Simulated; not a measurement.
# YBaFe2O5, r2SCAN: a self-consistent calculation at fixed positions

Program: an electronic-structure code (development build), plane waves with its own PAW datasets. The cell is strained, with displaced atoms. It was generated, and needn't be a real material.

## Input

Lengths are in Å, energies in eV and positions fractional. Keys for the starting density, mixing and convergence are left out.

```yaml
crystal:
  lattice:
    - [3.926094, -0.009667, 0.002025]
    - [-0.009631, 3.986024, -0.027018]
    - [0.003898, -0.0522, 7.625834]
  atoms:
    - { symbol: "Y", position: [0.016892, 0.995881, 0.506181] }
    - { symbol: Ba, position: [0.98866, 0.982514, 0.998914] }
    - { symbol: Fe, position: [0.503044, 0.491074, 0.242548] }
    - { symbol: Fe, position: [0.508906, 0.489753, 0.738003] }
    - { symbol: O, position: [0.508518, 0.499771, 0.019427] }
    - { symbol: O, position: [0.513824, 0.03352, 0.305233] }
    - { symbol: O, position: [0.496454, 0.975809, 0.675696] }
    - { symbol: O, position: [0.984308, 0.541249, 0.304295] }
    - { symbol: O, position: [0.004403, 0.523345, 0.701289] }
kpoints:
  mp_grid: { grid: [5, 5, 3], shift: [0.5, 0.0, 0.5] }
magnetization:
  spin_polarized: false
scf:
  occupations: { method: fermi_dirac }
  lower_state_search: "off"
hamiltonian:
  pseudopotentials: { kind: paw }
  xc: r2scan
basis:
  ecutwfc: 500
```

## Result

- Free energy: -21644.3386 eV per cell, -2404.9265 eV per atom (its zero depends on the PAW datasets)
- Energy extrapolated to zero smearing: -21644.1865 eV per cell
- Valence electrons: 83
- k-points at the start of the run: 38
- Spin: not polarised

Electrons near each atom are the smooth valence density's integral over a sphere (radii in Å: Y 1.40, Ba 1.40, Fe 1.40, O 0.95). The spheres may overlap, only waves up to 11 Å⁻¹ are summed, and the values aren't ionic charges.

| Atom | Electrons |
|---|---|
| Y 1 | 8.78 |
| Ba 2 | 7.37 |
| Fe 3 | 16.63 |
| Fe 4 | 15.88 |
| O 5 | 5.76 |
| O 6 | 5.68 |
| O 7 | 5.70 |
| O 8 | 5.67 |
| O 9 | 5.70 |

Long-wave Fourier components of the smooth valence density, as the integral over the cell of the density times exp(-iG·r), in electrons:

| h k l | d, Å | Re | Im |
|---|---|---|---|
| 0 0 1 | 7.625 | -4.21 | -0.51 |
| 0 1 0 | 3.986 | -18.8 | 0.98 |
| 1 0 0 | 3.926 | -19.0 | 1.59 |
| 0 0 2 | 3.813 | -24.0 | -5.34 |
| 0 1 -1 | 3.552 | -6.09 | -0.77 |
| 0 1 1 | 3.513 | -8.18 | 0.21 |
| 1 0 1 | 3.492 | -4.80 | 2.10 |
| 1 0 -1 | 3.489 | -6.20 | -0.17 |
| 1 -1 0 | 2.804 | 16.8 | -5.18 |
| 1 1 0 | 2.790 | 16.8 | 2.40 |
| 0 1 -2 | 2.774 | 25.4 | -1.79 |
| 0 1 2 | 2.736 | 26.2 | 3.10 |
| 1 0 2 | 2.736 | 23.2 | 2.97 |
| 1 0 -2 | 2.734 | 24.3 | -5.61 |

This state isn't known to be the ground state. Spin polarisation was switched off, and a magnetic state may lie much lower.
